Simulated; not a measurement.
# P4K4Pd2, a composed functional: a self-consistent calculation at fixed positions

Program: an electronic-structure code (development build), plane waves with its own PAW datasets. The cell is strained, with displaced atoms. It was generated, and needn't be a real material.

## Input

Lengths are in Å, energies in eV and positions fractional. Keys for the starting density, mixing and convergence are left out.

```yaml
crystal:
  lattice:
    - [6.298676, 0.051795, 0.011161]
    - [3.092702, -7.102981, -0.004005]
    - [-0.010362, -0.008138, -6.015883]
  atoms:
    - { symbol: P, position: [0.278349, 0.776576, 0.744653] }
    - { symbol: P, position: [0.720862, 0.219931, 0.252261] }
    - { symbol: P, position: [0.061245, 0.223515, 0.259688] }
    - { symbol: P, position: [0.938495, 0.776486, 0.743762] }
    - { symbol: K, position: [0.421331, 0.158091, 0.750996] }
    - { symbol: K, position: [0.581714, 0.840569, 0.252446] }
    - { symbol: Pd, position: [0.001461, 0.999761, 0.996225] }
    - { symbol: Pd, position: [0.004321, 0.994332, 0.501128] }
    - { symbol: K, position: [0.709127, 0.57721, 0.749509] }
    - { symbol: K, position: [0.288358, 0.424922, 0.249495] }
kpoints:
  mp_grid: { grid: [2, 2, 2], shift: [0, 0, 0] }
magnetization:
  spin_polarized: false
scf:
  occupations: { method: fermi_dirac }
hamiltonian:
  pseudopotentials: { kind: paw }
  xc:
    exchange: hjs_pbesol
    correlation: pbesol
    exx: { coeff: 0.333, omega: 0.265 }
total_charge: 2
basis:
  ecutwfc: 420
```

## Result

The hybrid ran on the mesh above. Its free energy and density were then corrected to a 3×3×3 mesh, by adding the change that a PBEsol run showed between the two meshes.

- Free energy: -22971.5130 eV per cell, -2297.1513 eV per atom (its zero depends on the PAW datasets)
- Valence electrons: 90
- k-points at the start of the run: 8
- Spin: not polarised

Electrons near each atom are the smooth valence density's integral over a sphere (radii in Å: P 1.39, K 1.40, Pd 1.40). The spheres may overlap, only waves up to 11 Å⁻¹ are summed, and the values aren't ionic charges.

| Atom | Electrons |
|---|---|
| P 1 | 4.64 |
| P 2 | 4.57 |
| P 3 | 4.59 |
| P 4 | 4.66 |
| K 5 | 7.79 |
| K 6 | 7.79 |
| Pd 7 | 17.34 |
| Pd 8 | 17.43 |
| K 9 | 8.01 |
| K 10 | 8.00 |

Long-wave Fourier components of the smooth valence density, as its integral over the cell times exp(-iG·r), in electrons:

| h k l | d, Å | Re | Im |
|---|---|---|---|
| 0 1 0 | 7.128 | 30.7 | 0.76 |
| 0 0 1 | 6.016 | -0.65 | 0.50 |
| 1 0 0 | 5.796 | 21.1 | -0.48 |
| 1 1 0 | 5.727 | 21.0 | 0.18 |
| 0 1 1 | 4.603 | -7.86 | -0.16 |
| 0 1 -1 | 4.591 | 7.60 | -1.12 |
| 1 0 -1 | 4.183 | 2.53 | -0.07 |
| 1 0 1 | 4.165 | -2.91 | 0.54 |
| 1 1 -1 | 4.152 | -2.81 | -0.56 |
| 1 1 1 | 4.144 | 2.80 | 0.46 |
| 1 -1 0 | 3.823 | 31.8 | -0.84 |
| 1 2 0 | 3.764 | 31.2 | 0.54 |
| 0 2 0 | 3.564 | 18.9 | 0.75 |
| 1 -1 -1 | 3.233 | -22.1 | 0.14 |

This state isn't known to be the ground state.
